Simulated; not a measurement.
# Au3Cd3Ce2, PBE: a self-consistent calculation at fixed positions

Program: an electronic-structure code (development build), plane waves with its own PAW datasets. The cell is a crystal's, with a point defect. It was generated, and needn't be a real material.

## Input

Lengths are in Å, energies in eV and positions fractional. Keys for the starting density, mixing and convergence are left out.

```yaml
crystal:
  lattice:
    - [7.869588, 0.037162, 0.004411]
    - [-3.902611, 6.789092, -0.035186]
    - [0.00231, -0.019944, 4.119814]
  atoms:
    - { symbol: Au, position: [0.010659, 0.998474, 0.021631] }
    - { symbol: Cd, position: [0.764756, 0.020301, 0.493782] }
    - { symbol: Cd, position: [0.242935, 0.281325, 0.497766] }
    - { symbol: Cd, position: [0.014317, 0.737998, 0.526742] }
    - { symbol: Au, position: [0.326159, 0.647155, 0.541351] }
    - { symbol: Au, position: [0.676706, 0.316805, 0.476183] }
    - { symbol: Ce, position: [0.394374, 0.982685, 0.023789] }
    - { symbol: Ce, position: [0.560902, 0.568723, 0.996682] }
kpoints:
  mp_grid: { grid: [3, 3, 5], shift: [0.0, 0.0, 0.5] }
magnetization:
  spin_polarized: false
scf:
  occupations: { method: gaussian, width: 0.0303 }
  lower_state_search: "off"
hamiltonian:
  pseudopotentials: { kind: paw }
  xc: pbe
basis:
  ecutwfc: 420
```

## Result

- Free energy: -77364.5945 eV per cell, -9670.5743 eV per atom (its zero depends on the PAW datasets)
- Energy extrapolated to zero smearing: -77364.5915 eV per cell
- Valence electrons: 141
- k-points at the start of the run: 23
- Spin: not polarised

Electrons near each atom are the smooth valence density's integral over a sphere (radii in Å: Au 1.40, Cd 1.40, Ce 1.40). The spheres may overlap, only waves up to 11 Å⁻¹ are summed, and the values aren't ionic charges.

| Atom | Electrons |
|---|---|
| Au 1 | 17.83 |
| Cd 2 | 18.74 |
| Cd 3 | 18.82 |
| Cd 4 | 18.71 |
| Au 5 | 17.90 |
| Au 6 | 17.79 |
| Ce 7 | 9.26 |
| Ce 8 | 9.27 |

Long-wave Fourier components of the smooth valence density, as its integral over the cell times exp(-iG·r), in electrons:

| h k l | d, Å | Re | Im |
|---|---|---|---|
| 1 0 0 | 6.841 | 5.81 | -5.09 |
| 0 1 0 | 6.807 | 13.8 | 1.22 |
| 1 -1 0 | 6.785 | 14.3 | 0.97 |
| 0 0 1 | 4.120 | -47.9 | 0.53 |
| 1 1 0 | 3.947 | 30.4 | 26.1 |
| 2 -1 0 | 3.935 | 22.9 | -26.7 |
| 1 -2 0 | 3.915 | 5.70 | 19.5 |
| 0 1 -1 | 3.540 | 23.3 | 11.5 |
| 1 0 -1 | 3.535 | -6.07 | -1.74 |
| 1 -1 1 | 3.531 | 14.3 | -10.8 |
| 1 0 1 | 3.523 | 3.41 | -0.79 |
| 1 -1 -1 | 3.512 | 18.5 | -7.26 |
| 0 1 1 | 3.509 | 8.66 | 1.93 |
| 2 0 0 | 3.421 | -11.5 | -1.12 |

This state isn't known to be the ground state.
